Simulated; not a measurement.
# NdTlSi3, PBE: a self-consistent calculation at fixed positions

Program: an electronic-structure code (development build), plane waves with its own PAW datasets. The cell is a known structure type with other elements put in, then strained and with its atoms displaced. It was generated, and needn't be a real material.

## Input

Lengths are in Å, energies in eV and positions fractional. Keys for the starting density, mixing and convergence are left out.

```yaml
crystal:
  lattice:
    - [0.038396, 4.415117, 0.011509]
    - [4.374995, 0.038396, 0.004552]
    - [2.201059, 2.212506, -5.427008]
  atoms:
    - { symbol: Nd, position: [0.506757, 0.573658, 0.877744] }
    - { symbol: Tl, position: [0.188294, 0.151316, 0.646314] }
    - { symbol: Si, position: [0.928142, 0.957132, 0.101687] }
    - { symbol: Si, position: [0.825492, 0.353366, 0.337823] }
    - { symbol: Si, position: [0.308621, 0.814287, 0.37964] }
kpoints:
  mp_grid: { grid: [5, 5, 4], shift: [0.0, 0.5, 0.0] }
magnetization:
  spin_polarized: false
scf:
  occupations: { method: fermi_dirac }
  lower_state_search: "off"
hamiltonian:
  pseudopotentials: { kind: paw }
  xc: pbe
basis:
  ecutwfc: 420
```

## Result

- Free energy: -20679.7329 eV per cell, -4135.9466 eV per atom (its zero depends on the PAW datasets)
- Energy extrapolated to zero smearing: -20679.4101 eV per cell
- Valence electrons: 39
- k-points at the start of the run: 51
- Spin: not polarised

Electrons near each atom are the smooth valence density's integral over a sphere (radii in Å: Nd 1.40, Tl 1.40, Si 1.40). The spheres may overlap, only waves up to 11 Å⁻¹ are summed, and the values aren't ionic charges.

| Atom | Electrons |
|---|---|
| Nd 1 | 11.54 |
| Tl 2 | 11.66 |
| Si 3 | 3.40 |
| Si 4 | 3.21 |
| Si 5 | 3.22 |

Long-wave Fourier components of the smooth valence density, as its integral over the cell times exp(-iG·r), in electrons:

| h k l | d, Å | Re | Im |
|---|---|---|---|
| 0 0 1 | 5.435 | 0.15 | 9.92 |
| 1 0 0 | 4.098 | -3.51 | -7.22 |
| 1 0 1 | 4.083 | 0.19 | 1.56 |
| 0 1 0 | 4.061 | -1.21 | -2.55 |
| 0 1 1 | 4.055 | -3.98 | 5.18 |
| 1 1 1 | 3.135 | 12.7 | 2.72 |
| 1 -1 0 | 3.080 | 11.9 | 1.12 |
| 1 0 -1 | 2.808 | -10.0 | 7.04 |
| 1 0 2 | 2.794 | -6.27 | -7.61 |
| 0 1 -1 | 2.793 | -7.75 | 6.03 |
| 0 1 2 | 2.788 | -8.27 | -7.86 |
| 1 1 0 | 2.721 | 3.15 | -8.69 |
| 0 0 2 | 2.717 | -1.48 | 0.41 |
| 1 1 2 | 2.709 | 0.43 | 10.1 |

This state isn't known to be the ground state.
